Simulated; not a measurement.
# IrMn3N, PBE: a self-consistent calculation at fixed positions

Program: an electronic-structure code (development build), plane waves with its own PAW datasets. The cell matches entry 1009040 of the Crystallography Open Database, at 0.983 times its volume per atom.

## Input

Lengths are in Å, energies in eV and positions fractional. Keys for the starting density, mixing and convergence are left out.

```yaml
crystal:
  lattice:
    - [3.890868, 0.0, 0.0]
    - [0.0, 3.890868, 0.0]
    - [0.0, 0.0, 3.890868]
  atoms:
    - { symbol: Ir, position: [0.0, 0.0, 0.0] }
    - { symbol: Mn, position: [0.0, 0.5, 0.5] }
    - { symbol: Mn, position: [0.5, 0.0, 0.5] }
    - { symbol: Mn, position: [0.5, 0.5, 0.0] }
    - { symbol: "N", position: [0.5, 0.5, 0.5] }
kpoints:
  mp_grid: { grid: [5, 5, 5], shift: [0.0, 0.0, 0.0] }
magnetization:
  spin_polarized: false
scf:
  occupations: { method: fermi_dirac, width: 0.0993 }
  lower_state_search: "off"
hamiltonian:
  pseudopotentials: { kind: paw }
  xc: pbe
basis:
  ecutwfc: 420
```

## Result

- Free energy: -24016.1956 eV per cell, -4803.2391 eV per atom (its zero depends on the PAW datasets)
- Energy extrapolated to zero smearing: -24016.0703 eV per cell
- Valence electrons: 67
- k-points at the start of the run: 10
- Spin: not polarised

Electrons near each atom are the smooth valence density's integral over a sphere (radii in Å: Ir 1.40, Mn 1.40, N 1.02). The spheres may overlap, only waves up to 11 Å⁻¹ are summed, and the values aren't ionic charges.

| Atom | Electrons |
|---|---|
| Ir 1 | 15.87 |
| Mn 2 | 15.05 |
| Mn 3 | 15.05 |
| Mn 4 | 15.05 |
| N 5 | 5.17 |

Long-wave Fourier components of the smooth valence density, as its integral over the cell times exp(-iG·r), in electrons:

| h k l | d, Å | Re | Im |
|---|---|---|---|
| 0 0 1 | 3.891 | -3.51 | 0.00 |
| 0 1 0 | 3.891 | -3.51 | 0.00 |
| 1 0 0 | 3.891 | -3.51 | 0.00 |
| 0 1 1 | 2.751 | 2.27 | 0.00 |
| 0 1 -1 | 2.751 | 2.27 | 0.00 |
| 1 0 1 | 2.751 | 2.27 | 0.00 |
| 1 0 -1 | 2.751 | 2.27 | 0.00 |
| 1 1 0 | 2.751 | 2.27 | 0.00 |
| 1 -1 0 | 2.751 | 2.27 | 0.00 |
| 1 1 1 | 2.246 | 29.4 | 0.00 |
| 1 1 -1 | 2.246 | 29.4 | 0.00 |
| 1 -1 1 | 2.246 | 29.4 | 0.00 |
| 1 -1 -1 | 2.246 | 29.4 | 0.00 |
| 0 0 2 | 1.945 | 29.0 | 0.00 |

This state isn't known to be the ground state.
